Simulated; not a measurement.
# O8Fe2Bi2, a composed functional: a self-consistent calculation at fixed positions

Program: an electronic-structure code (development build), plane waves with its own PAW datasets. The cell is a known structure type with other elements put in, at an estimated volume. It was generated, and needn't be a real material.

## Input

Lengths are in Å, energies in eV and positions fractional. Keys for the starting density, mixing and convergence are left out.

```yaml
crystal:
  lattice:
    - [3.85097917, 0.0, 0.0]
    - [1.92549009, -7.48026948, 0.0]
    - [0.0, 0.0, -5.5512685]
  atoms:
    - { symbol: O, position: [0.188, 0.624, 0.515] }
    - { symbol: O, position: [0.812, 0.376, 0.015] }
    - { symbol: O, position: [0.812, 0.376, 0.485] }
    - { symbol: O, position: [0.188, 0.624, 0.985] }
    - { symbol: Fe, position: [0.0839, 0.8322, 0.75] }
    - { symbol: Fe, position: [0.9161, 0.1678, 0.25] }
    - { symbol: Bi, position: [0.312, 0.376, 0.75] }
    - { symbol: Bi, position: [0.688, 0.624, 0.25] }
    - { symbol: O, position: [0.591, 0.818, 0.75] }
    - { symbol: O, position: [0.409, 0.182, 0.25] }
    - { symbol: O, position: [0.0, 0.0, 0.0] }
    - { symbol: O, position: [0.0, 0.0, 0.5] }
kpoints:
  mp_grid: { grid: [5, 3, 3], shift: [0.0, 0.0, 0.5] }
magnetization:
  spin_polarized: false
scf:
  occupations: { method: fermi_dirac }
  lower_state_search: "off"
hamiltonian:
  pseudopotentials: { kind: paw }
  xc: { exchange: r2scan, correlation: pbe }
basis:
  ecutwfc: 500
```

## Result

- Free energy: -38327.2997 eV per cell, -3193.9416 eV per atom (its zero depends on the PAW datasets)
- Energy extrapolated to zero smearing: -38327.0807 eV per cell
- Valence electrons: 110
- k-points at the start of the run: 16
- Spin: not polarised

Electrons near each atom are the smooth valence density's integral over a sphere (radii in Å: O 0.95, Fe 1.40, Bi 1.40). The spheres may overlap, only waves up to 11 Å⁻¹ are summed, and the values aren't ionic charges.

| Atom | Electrons |
|---|---|
| O 1 | 5.66 |
| O 2 | 5.66 |
| O 3 | 5.66 |
| O 4 | 5.66 |
| Fe 5 | 16.46 |
| Fe 6 | 16.46 |
| Bi 7 | 12.55 |
| Bi 8 | 12.55 |
| O 9 | 5.55 |
| O 10 | 5.55 |
| O 11 | 5.56 |
| O 12 | 5.56 |

Long-wave Fourier components of the smooth valence density, as its integral over the cell times exp(-iG·r), in electrons:

| h k l | d, Å | Re | Im |
|---|---|---|---|
| 0 1 0 | 7.480 | -4.03 | 0.00 |
| 0 1 1 | 4.458 | -19.1 | 0.00 |
| 0 1 -1 | 4.458 | 19.1 | 0.00 |
| 0 2 0 | 3.740 | -8.90 | 0.00 |
| 1 0 0 | 3.729 | 23.3 | 0.00 |
| 1 1 0 | 3.729 | 23.3 | 0.00 |
| 0 2 1 | 3.102 | -40.8 | 0.00 |
| 0 2 -1 | 3.102 | 40.8 | 0.00 |
| 1 0 1 | 3.096 | 23.0 | 0.00 |
| 1 0 -1 | 3.096 | -23.0 | 0.00 |
| 1 1 1 | 3.096 | -23.0 | 0.00 |
| 1 1 -1 | 3.096 | 23.0 | 0.00 |
| 1 2 0 | 3.048 | 7.91 | 0.00 |
| 1 -1 0 | 3.048 | 7.91 | 0.00 |

This state isn't known to be the ground state.
